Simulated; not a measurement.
# Ir3Bi, PBE0: a self-consistent calculation at fixed positions

Program: an electronic-structure code (development build), plane waves with its own PAW datasets. The cell is a known structure type with other elements put in, then strained and with its atoms displaced. It was generated, and needn't be a real material.

## Input

Lengths are in Å, energies in eV and positions fractional. Keys for the starting density, mixing and convergence are left out.

```yaml
crystal:
  lattice:
    - [4.092516, 0.003597, 0.013848]
    - [0.003597, 4.0663, -0.010218]
    - [0.013848, -0.010218, 4.074511]
  atoms:
    - { symbol: Ir, position: [0.002644, 0.492194, 0.514462], spin: 1.0 }
    - { symbol: Ir, position: [0.476108, 0.989556, 0.499998], spin: 1.0 }
    - { symbol: Ir, position: [0.512553, 0.536986, 0.987636], spin: 1.0 }
    - { symbol: Bi, position: [0.997723, 0.987207, 0.982638] }
kpoints:
  mp_grid: { grid: [3, 3, 3], shift: [0, 0, 0] }
magnetization:
  spin_polarized: true
scf:
  occupations: { method: gaussian, width: 0.0117 }
hamiltonian:
  pseudopotentials: { kind: paw }
  xc: pbe0
basis:
  ecutwfc: 420
```

## Result

The hybrid ran on the mesh above. Its free energy and density were then corrected to a 5×5×5 mesh, by adding the change that a PBE run showed between the two meshes.

- Free energy: -48198.4783 eV per cell, -12049.6196 eV per atom (its zero depends on the PAW datasets)
- Valence electrons: 66
- k-points at the start of the run: 14
- Spin: collinear
- Total spin moment of the cell: about -0.3 μB

Electrons near each atom are the smooth valence density's integral over a sphere (radii in Å: Ir 1.40, Bi 1.40). The spheres may overlap, only waves up to 11 Å⁻¹ are summed, and the values aren't ionic charges. The spin moments are the program's own, from other spheres that don't overlap.

| Atom | Electrons | Spin moment, μB |
|---|---|---|
| Ir 1 | 15.97 | 0.01 |
| Ir 2 | 15.98 | 0.04 |
| Ir 3 | 15.99 | 0.03 |
| Bi 4 | 12.98 | 0.00 |

Long-wave Fourier components of the smooth valence density, as its integral over the cell times exp(-iG·r), in electrons:

| h k l | d, Å | Re | Im |
|---|---|---|---|
| 1 0 0 | 4.092 | -2.18 | -0.96 |
| 0 0 1 | 4.074 | -2.41 | 3.25 |
| 0 1 0 | 4.066 | -2.06 | 3.94 |
| 1 0 1 | 2.897 | -2.16 | 3.44 |
| 1 1 0 | 2.887 | -2.32 | -4.62 |
| 0 1 -1 | 2.885 | -1.66 | 3.43 |
| 1 -1 0 | 2.882 | -2.13 | 0.80 |
| 1 0 -1 | 2.878 | -2.04 | 1.52 |
| 0 1 1 | 2.871 | -2.05 | 1.85 |
| 1 -1 1 | 2.362 | 27.7 | 1.42 |
| 1 1 1 | 2.357 | 27.5 | 0.57 |
| 1 1 -1 | 2.354 | 27.2 | -0.40 |
| 1 -1 -1 | 2.344 | 27.6 | 0.40 |
| 2 0 0 | 2.046 | 22.0 | 0.74 |

This state isn't known to be the ground state.
